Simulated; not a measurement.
# Lu3CBi2, r2SCAN: a self-consistent calculation at fixed positions

Program: an electronic-structure code (development build), plane waves with its own PAW datasets. The cell is a known structure type with other elements put in, at an estimated volume. It was generated, and needn't be a real material.

## Input

Lengths are in Å, energies in eV and positions fractional. Keys for the starting density, mixing and convergence are left out.

```yaml
crystal:
  lattice:
    - [4.929273, 0.0, 0.0]
    - [-2.464637, 4.268881, 0.0]
    - [0.0, 0.0, 7.909381]
  atoms:
    - { symbol: Lu, position: [0.3333, 0.6667, 0.646] }
    - { symbol: Lu, position: [0.6667, 0.3333, 0.354] }
    - { symbol: Lu, position: [0.0, 0.0, 0.5] }
    - { symbol: C, position: [0.0, 0.0, 0.0] }
    - { symbol: Bi, position: [0.3333, 0.6667, 0.25575] }
    - { symbol: Bi, position: [0.6667, 0.3333, 0.74425] }
kpoints:
  mp_grid: { grid: [4, 4, 3], shift: [0.0, 0.0, 0.5] }
magnetization:
  spin_polarized: false
scf:
  occupations: { method: fermi_dirac }
  lower_state_search: "off"
hamiltonian:
  pseudopotentials: { kind: paw }
  xc: r2scan
basis:
  ecutwfc: 500
```

## Result

- Free energy: -69298.2808 eV per cell, -11549.7135 eV per atom (its zero depends on the PAW datasets)
- Energy extrapolated to zero smearing: -69298.1274 eV per cell
- Valence electrons: 109
- k-points at the start of the run: 17
- Spin: not polarised

Electrons near each atom are the smooth valence density's integral over a sphere (radii in Å: Lu 1.40, C 1.06, Bi 1.40). The spheres may overlap, only waves up to 11 Å⁻¹ are summed, and the values aren't ionic charges.

| Atom | Electrons |
|---|---|
| Lu 1 | 23.04 |
| Lu 2 | 23.04 |
| Lu 3 | 23.04 |
| C 4 | 2.95 |
| Bi 5 | 13.01 |
| Bi 6 | 13.01 |

Long-wave Fourier components of the smooth valence density, as its integral over the cell times exp(-iG·r), in electrons:

| h k l | d, Å | Re | Im |
|---|---|---|---|
| 0 0 1 | 7.909 | -49.0 | 0.00 |
| 0 1 0 | 4.269 | -7.67 | 0.00 |
| 1 0 0 | 4.269 | -7.67 | 0.00 |
| 1 -1 0 | 4.269 | -7.70 | 0.00 |
| 0 0 2 | 3.955 | -7.51 | 0.00 |
| 0 1 1 | 3.757 | -13.7 | 0.00 |
| 0 1 -1 | 3.757 | 5.12 | 0.00 |
| 1 0 1 | 3.757 | 5.12 | 0.00 |
| 1 0 -1 | 3.757 | -13.7 | 0.00 |
| 1 -1 1 | 3.757 | -13.7 | 0.00 |
| 1 -1 -1 | 3.757 | 5.13 | 0.00 |
| 0 1 2 | 2.901 | 58.1 | 0.00 |
| 0 1 -2 | 2.901 | 3.60 | 0.00 |
| 1 0 2 | 2.901 | 3.60 | 0.00 |

This state isn't known to be the ground state.
